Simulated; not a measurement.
# Re8Sc4, r2SCAN: a self-consistent calculation at fixed positions

Program: an electronic-structure code (development build), plane waves with its own PAW datasets. The cell is strained, with displaced atoms. It was generated, and needn't be a real material.

## Input

Lengths are in Å, energies in eV and positions fractional. Keys for the starting density, mixing and convergence are left out.

```yaml
crystal:
  lattice:
    - [5.176146, -0.020888, -0.01288]
    - [-2.606162, 4.492996, 0.002478]
    - [-0.020995, -0.007457, 8.463368]
  atoms:
    - { symbol: Re, position: [0.002066, 0.00669, 0.994474] }
    - { symbol: Re, position: [0.942447, 0.991931, 0.495389] }
    - { symbol: Sc, position: [0.31121, 0.662404, 0.079388] }
    - { symbol: Sc, position: [0.685147, 0.370096, 0.556084] }
    - { symbol: Sc, position: [0.323326, 0.622381, 0.431357] }
    - { symbol: Sc, position: [0.669803, 0.325105, 0.943778] }
    - { symbol: Re, position: [0.83946, 0.66828, 0.257635] }
    - { symbol: Re, position: [0.11426, 0.791183, 0.745586] }
    - { symbol: Re, position: [0.272047, 0.141535, 0.24949] }
    - { symbol: Re, position: [0.158419, 0.311427, 0.7501] }
    - { symbol: Re, position: [0.832329, 0.162393, 0.26632] }
    - { symbol: Re, position: [0.681052, 0.855125, 0.74777] }
kpoints:
  mp_grid: { grid: [4, 4, 2], shift: [0.5, 0.5, 0.5] }
magnetization:
  spin_polarized: false
scf:
  occupations: { method: fermi_dirac, width: 0.1364 }
  lower_state_search: "off"
hamiltonian:
  pseudopotentials: { kind: paw }
  xc: r2scan
basis:
  ecutwfc: 500
```

## Result

- Free energy: -95608.8634 eV per cell, -7967.4053 eV per atom (its zero depends on the PAW datasets)
- Energy extrapolated to zero smearing: -95608.6161 eV per cell
- Valence electrons: 164
- k-points at the start of the run: 16
- Spin: not polarised

Electrons near each atom are the smooth valence density's integral over a sphere (radii in Å: Re 1.40, Sc 1.40). The spheres may overlap, only waves up to 11 Å⁻¹ are summed, and the values aren't ionic charges.

| Atom | Electrons |
|---|---|
| Re 1 | 14.16 |
| Re 2 | 14.45 |
| Sc 3 | 9.67 |
| Sc 4 | 9.79 |
| Sc 5 | 9.80 |
| Sc 6 | 9.64 |
| Re 7 | 14.24 |
| Re 8 | 14.06 |
| Re 9 | 14.37 |
| Re 10 | 14.15 |
| Re 11 | 14.37 |
| Re 12 | 14.25 |

Long-wave Fourier components of the smooth valence density, as its integral over the cell times exp(-iG·r), in electrons:

| h k l | d, Å | Re | Im |
|---|---|---|---|
| 0 0 1 | 8.463 | -2.93 | -1.92 |
| 1 -1 0 | 4.498 | 21.0 | 4.79 |
| 0 1 0 | 4.482 | 15.8 | 0.32 |
| 1 0 0 | 4.467 | 27.8 | 5.18 |
| 0 0 2 | 4.232 | -21.6 | 3.08 |
| 1 -1 -1 | 3.978 | 3.19 | -3.66 |
| 1 -1 1 | 3.966 | -7.61 | -4.15 |
| 0 1 -1 | 3.964 | 9.57 | -0.74 |
| 1 0 -1 | 3.959 | -2.98 | -6.02 |
| 0 1 1 | 3.958 | -4.06 | -1.68 |
| 1 0 1 | 3.942 | 2.30 | -5.08 |
| 1 -1 -2 | 3.087 | -0.34 | -1.16 |
| 1 0 -2 | 3.080 | -3.11 | 2.11 |
| 0 1 -2 | 3.080 | -6.48 | -4.27 |

This state isn't known to be the ground state.
